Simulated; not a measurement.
# Te, r2SCAN: a self-consistent calculation at fixed positions

Program: an electronic-structure code (development build), plane waves with its own PAW datasets. The system is an isolated atom, molecule or cluster in a periodic box.

## Input

Lengths are in Å, energies in eV and positions fractional. Keys for the starting density, mixing and convergence are left out.

```yaml
crystal:
  lattice:
    - [10.088127, 0.0, 0.0]
    - [0.0, 9.906004, 0.0]
    - [0.0, 0.0, 9.692099]
  atoms:
    - { symbol: Te, position: [0.5, 0.5, 0.5], spin: 2.0 }
kpoints:
  mp_grid: { grid: [1, 1, 1], shift: [0.0, 0.0, 0.0] }
magnetization:
  spin_polarized: true
scf:
  occupations: { method: fermi_dirac }
hamiltonian:
  pseudopotentials: { kind: paw }
  xc: r2scan
basis:
  ecutwfc: 500
```

## Result

- Free energy: -6992.5560 eV per cell, -6992.5560 eV per atom (its zero depends on the PAW datasets)
- Energy extrapolated to zero smearing: -6992.5467 eV per cell
- Valence electrons: 16
- k-points at the start of the run: 1 (the crystal's symmetry wasn't imposed)
- Spin: collinear
- Total spin moment of the cell: about 2.0 μB

Electrons near each atom are the smooth valence density's integral over a sphere (radii in Å: Te 1.40). The spheres may overlap, only waves up to 11 Å⁻¹ are summed, and the values aren't ionic charges. The spin moments are the program's own, from other spheres that don't overlap.

| Atom | Electrons | Spin moment, μB |
|---|---|---|
| Te 1 | 13.82 | 2.00 |

Long-wave Fourier components of the smooth valence density, as its integral over the cell times exp(-iG·r), in electrons:

| h k l | d, Å | Re | Im |
|---|---|---|---|
| 1 0 0 | 10.088 | -15.1 | 0.00 |
| 0 1 0 | 9.906 | -15.1 | 0.00 |
| 0 0 1 | 9.692 | -15.0 | 0.00 |
| 1 1 0 | 7.068 | 14.3 | 0.00 |
| 1 -1 0 | 7.068 | 14.1 | 0.00 |
| 1 0 1 | 6.989 | 14.3 | 0.00 |
| 1 0 -1 | 6.989 | 14.1 | 0.00 |
| 0 1 1 | 6.928 | 14.1 | 0.00 |
| 0 1 -1 | 6.928 | 14.3 | 0.00 |
| 1 1 1 | 5.711 | -13.5 | 0.00 |
| 1 1 -1 | 5.711 | -13.5 | 0.00 |
| 1 -1 1 | 5.711 | -13.5 | 0.00 |
| 1 -1 -1 | 5.711 | -13.2 | 0.00 |
| 2 0 0 | 5.044 | 12.8 | 0.00 |

This state isn't known to be the ground state.
